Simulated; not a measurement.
# Rb2PtCl6, r2SCAN: a self-consistent calculation at fixed positions

Program: an electronic-structure code (development build), plane waves with its own PAW datasets. The cell is a slab in vacuum. It was generated, and needn't be a real material.

## Input

Lengths are in Å, energies in eV and positions fractional. Keys for the starting density, mixing and convergence are left out.

```yaml
crystal:
  lattice:
    - [7.404202, 0.0, 0.0]
    - [-3.878071, 6.180858, 0.0]
    - [0.0, 0.0, 19.88293336]
  atoms:
    - { symbol: Rb, position: [0.492427, 0.516268, 0.57021306] }
    - { symbol: Rb, position: [0.174393, 0.821543, 0.43021899] }
    - { symbol: Pt, position: [0.843786, 0.181428, 0.49583405] }
    - { symbol: Cl, position: [0.00449, 0.026357, 0.5687645] }
    - { symbol: Cl, position: [0.166924, 0.336263, 0.42878912] }
    - { symbol: Cl, position: [0.677859, 0.337939, 0.42750231] }
    - { symbol: Cl, position: [0.508633, 0.032002, 0.57249769] }
    - { symbol: Cl, position: [0.003088, 0.49147, 0.57084281] }
    - { symbol: Cl, position: [0.691971, 0.856881, 0.43042603] }
kpoints:
  mp_grid: { grid: [3, 3, 1], shift: [0.5, 0.5, 0.0] }
magnetization:
  spin_polarized: false
scf:
  occupations: { method: fermi_dirac }
  lower_state_search: "off"
hamiltonian:
  pseudopotentials: { kind: paw }
  xc: r2scan
efield:
  axis: 3
  dipole_correction: true
basis:
  ecutwfc: 500
```

## Result

- Free energy: -25605.8911 eV per cell, -2845.0990 eV per atom (its zero depends on the PAW datasets)
- Energy extrapolated to zero smearing: -25605.8908 eV per cell
- Valence electrons: 78
- k-points at the start of the run: 5
- Spin: not polarised

Electrons near each atom are the smooth valence density's integral over a sphere (radii in Å: Rb 1.40, Pt 1.40, Cl 1.28). The spheres may overlap, only waves up to 11 Å⁻¹ are summed, and the values aren't ionic charges.

| Atom | Electrons |
|---|---|
| Rb 1 | 7.43 |
| Rb 2 | 7.43 |
| Pt 3 | 16.70 |
| Cl 4 | 6.14 |
| Cl 5 | 6.16 |
| Cl 6 | 6.15 |
| Cl 7 | 6.11 |
| Cl 8 | 6.17 |
| Cl 9 | 6.19 |

Long-wave Fourier components of the smooth valence density, as its integral over the cell times exp(-iG·r), in electrons:

| h k l | d, Å | Re | Im |
|---|---|---|---|
| 0 0 1 | 19.883 | -71.0 | -0.48 |
| 0 0 2 | 9.941 | 52.4 | 0.90 |
| 0 0 3 | 6.628 | -28.1 | -1.23 |
| 1 -1 0 | 6.431 | -8.81 | 14.6 |
| 1 0 0 | 6.272 | 9.13 | 12.3 |
| 0 1 0 | 6.181 | 5.90 | -15.2 |
| 1 -1 1 | 6.119 | 8.14 | -13.2 |
| 1 -1 -1 | 6.119 | 8.93 | -15.4 |
| 1 0 1 | 5.981 | -8.68 | -13.5 |
| 1 0 -1 | 5.981 | -9.33 | -10.8 |
| 0 1 1 | 5.902 | -5.30 | 14.0 |
| 0 1 -1 | 5.902 | -6.49 | 15.6 |
| 1 -1 2 | 5.400 | -7.19 | 11.4 |
| 1 -1 -2 | 5.400 | -8.42 | 15.5 |

This state isn't known to be the ground state.
